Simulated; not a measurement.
# Cr4V2C4, HSE06: a self-consistent calculation at fixed positions

Program: an electronic-structure code (development build), plane waves with its own PAW datasets. The cell matches entry 1530865 of the Crystallography Open Database, at 1.005 times its volume per atom.

## Input

Lengths are in Å, energies in eV and positions fractional. Keys for the starting density, mixing and convergence are left out.

```yaml
crystal:
  lattice:
    - [2.858632, 0.0, 0.0]
    - [1.429316, -4.649534, 0.0]
    - [0.0, 0.0, -7.01036]
  atoms:
    - { symbol: Cr, position: [0.142, 0.716, 0.931] }
    - { symbol: Cr, position: [0.858, 0.284, 0.431] }
    - { symbol: Cr, position: [0.858, 0.284, 0.069] }
    - { symbol: Cr, position: [0.142, 0.716, 0.569] }
    - { symbol: V, position: [0.406, 0.188, 0.75] }
    - { symbol: V, position: [0.594, 0.812, 0.25] }
    - { symbol: C, position: [0.755, 0.49, 0.75] }
    - { symbol: C, position: [0.245, 0.51, 0.25] }
    - { symbol: C, position: [0.5, 0.0, 0.0] }
    - { symbol: C, position: [0.5, 0.0, 0.5] }
kpoints:
  mp_grid: { grid: [4, 3, 2], shift: [0, 0, 0] }
magnetization:
  spin_polarized: false
scf:
  occupations: { method: fermi_dirac }
hamiltonian:
  pseudopotentials: { kind: paw }
  xc: hse06
basis:
  ecutwfc: 420
```

## Result

The hybrid ran on the mesh above. Its free energy and density were then corrected to a 7×4×3 mesh, by adding the change that a PBE run showed between the two meshes.

- Free energy: -20329.9022 eV per cell, -2032.9902 eV per atom (its zero depends on the PAW datasets)
- Valence electrons: 98
- k-points at the start of the run: 14
- Spin: not polarised

Electrons near each atom are the smooth valence density's integral over a sphere (radii in Å: Cr 1.40, V 1.40, C 1.06). The spheres may overlap, only waves up to 11 Å⁻¹ are summed, and the values aren't ionic charges.

| Atom | Electrons |
|---|---|
| Cr 1 | 14.16 |
| Cr 2 | 14.16 |
| Cr 3 | 14.16 |
| Cr 4 | 14.16 |
| V 5 | 13.27 |
| V 6 | 13.27 |
| C 7 | 3.93 |
| C 8 | 3.93 |
| C 9 | 4.24 |
| C 10 | 4.24 |

Long-wave Fourier components of the smooth valence density, as its integral over the cell times exp(-iG·r), in electrons:

| h k l | d, Å | Re | Im |
|---|---|---|---|
| 0 1 0 | 4.649 | -1.75 | 0.00 |
| 0 1 1 | 3.875 | 0.64 | 0.00 |
| 0 1 -1 | 3.875 | -0.64 | 0.00 |
| 0 0 2 | 3.505 | 8.18 | 0.00 |
| 0 1 2 | 2.799 | -2.24 | 0.00 |
| 0 1 -2 | 2.799 | -2.24 | 0.00 |
| 1 0 0 | 2.732 | 5.03 | 0.00 |
| 1 1 0 | 2.732 | 5.03 | 0.00 |
| 1 0 1 | 2.546 | 15.2 | 0.00 |
| 1 0 -1 | 2.546 | -15.2 | 0.00 |
| 1 1 1 | 2.546 | -15.1 | 0.00 |
| 1 1 -1 | 2.546 | 15.1 | 0.00 |
| 0 2 0 | 2.325 | -30.8 | 0.00 |
| 0 2 1 | 2.207 | 13.3 | 0.00 |

This state isn't known to be the ground state.
